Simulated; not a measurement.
# Ce4Sb4Au4, RPBE: a self-consistent calculation at fixed positions

Program: an electronic-structure code (development build), plane waves with its own PAW datasets. The cell is strained, with displaced atoms. It was generated, and needn't be a real material.

## Input

Lengths are in Å, energies in eV and positions fractional. Keys for the starting density, mixing and convergence are left out.

```yaml
crystal:
  lattice:
    - [4.610041, -0.140113, 0.061248]
    - [-2.426358, 3.999218, -0.16536]
    - [0.220817, -0.560906, 16.370966]
  atoms:
    - { symbol: Ce, position: [0.981125, 0.972343, 0.010457] }
    - { symbol: Ce, position: [0.00147, 0.025174, 0.501521] }
    - { symbol: Sb, position: [0.291538, 0.677267, 0.109717] }
    - { symbol: Sb, position: [0.689863, 0.309994, 0.60904] }
    - { symbol: Sb, position: [0.294056, 0.642743, 0.384875] }
    - { symbol: Sb, position: [0.675159, 0.353362, 0.861099] }
    - { symbol: Au, position: [0.64478, 0.310847, 0.161368] }
    - { symbol: Au, position: [0.298225, 0.683014, 0.657193] }
    - { symbol: Au, position: [0.674606, 0.361335, 0.344322] }
    - { symbol: Au, position: [0.360827, 0.700164, 0.84045] }
    - { symbol: Ce, position: [0.949828, 0.974723, 0.257206] }
    - { symbol: Ce, position: [0.018803, 0.977061, 0.755055] }
kpoints:
  mp_grid: { grid: [5, 5, 2], shift: [0.0, 0.5, 0.5] }
magnetization:
  spin_polarized: false
scf:
  occupations: { method: fermi_dirac, width: 0.0661 }
  lower_state_search: "off"
hamiltonian:
  pseudopotentials: { kind: paw }
  xc: rpbe
basis:
  ecutwfc: 420
```

## Result

- Free energy: -104974.7357 eV per cell, -8747.8946 eV per atom (its zero depends on the PAW datasets)
- Energy extrapolated to zero smearing: -104974.4592 eV per cell
- Valence electrons: 184
- k-points at the start of the run: 25
- Spin: not polarised

Electrons near each atom are the smooth valence density's integral over a sphere (radii in Å: Ce 1.40, Sb 1.40, Au 1.40). The spheres may overlap, only waves up to 11 Å⁻¹ are summed, and the values aren't ionic charges.

| Atom | Electrons |
|---|---|
| Ce 1 | 9.31 |
| Ce 2 | 9.35 |
| Sb 3 | 13.35 |
| Sb 4 | 13.39 |
| Sb 5 | 13.35 |
| Sb 6 | 13.36 |
| Au 7 | 18.03 |
| Au 8 | 18.09 |
| Au 9 | 18.08 |
| Au 10 | 18.10 |
| Ce 11 | 9.39 |
| Ce 12 | 9.47 |

Long-wave Fourier components of the smooth valence density, as its integral over the cell times exp(-iG·r), in electrons:

| h k l | d, Å | Re | Im |
|---|---|---|---|
| 0 0 1 | 16.339 | -2.58 | 0.83 |
| 0 0 2 | 8.169 | -24.3 | 0.56 |
| 0 0 3 | 5.446 | -4.13 | -5.42 |
| 0 0 4 | 4.085 | -52.5 | -12.9 |
| 1 -1 0 | 4.076 | -31.9 | -5.37 |
| 1 -1 1 | 4.008 | -11.6 | -5.49 |
| 0 1 0 | 3.917 | -20.6 | 4.01 |
| 1 -1 -1 | 3.904 | 16.6 | 3.38 |
| 0 1 -1 | 3.869 | 20.7 | 1.63 |
| 1 0 0 | 3.868 | -17.2 | 0.23 |
| 1 0 -1 | 3.776 | -19.4 | 0.39 |
| 1 0 1 | 3.753 | 12.2 | -1.69 |
| 0 1 1 | 3.752 | -14.1 | 7.76 |
| 1 -1 2 | 3.732 | 8.74 | 14.2 |

This state isn't known to be the ground state.
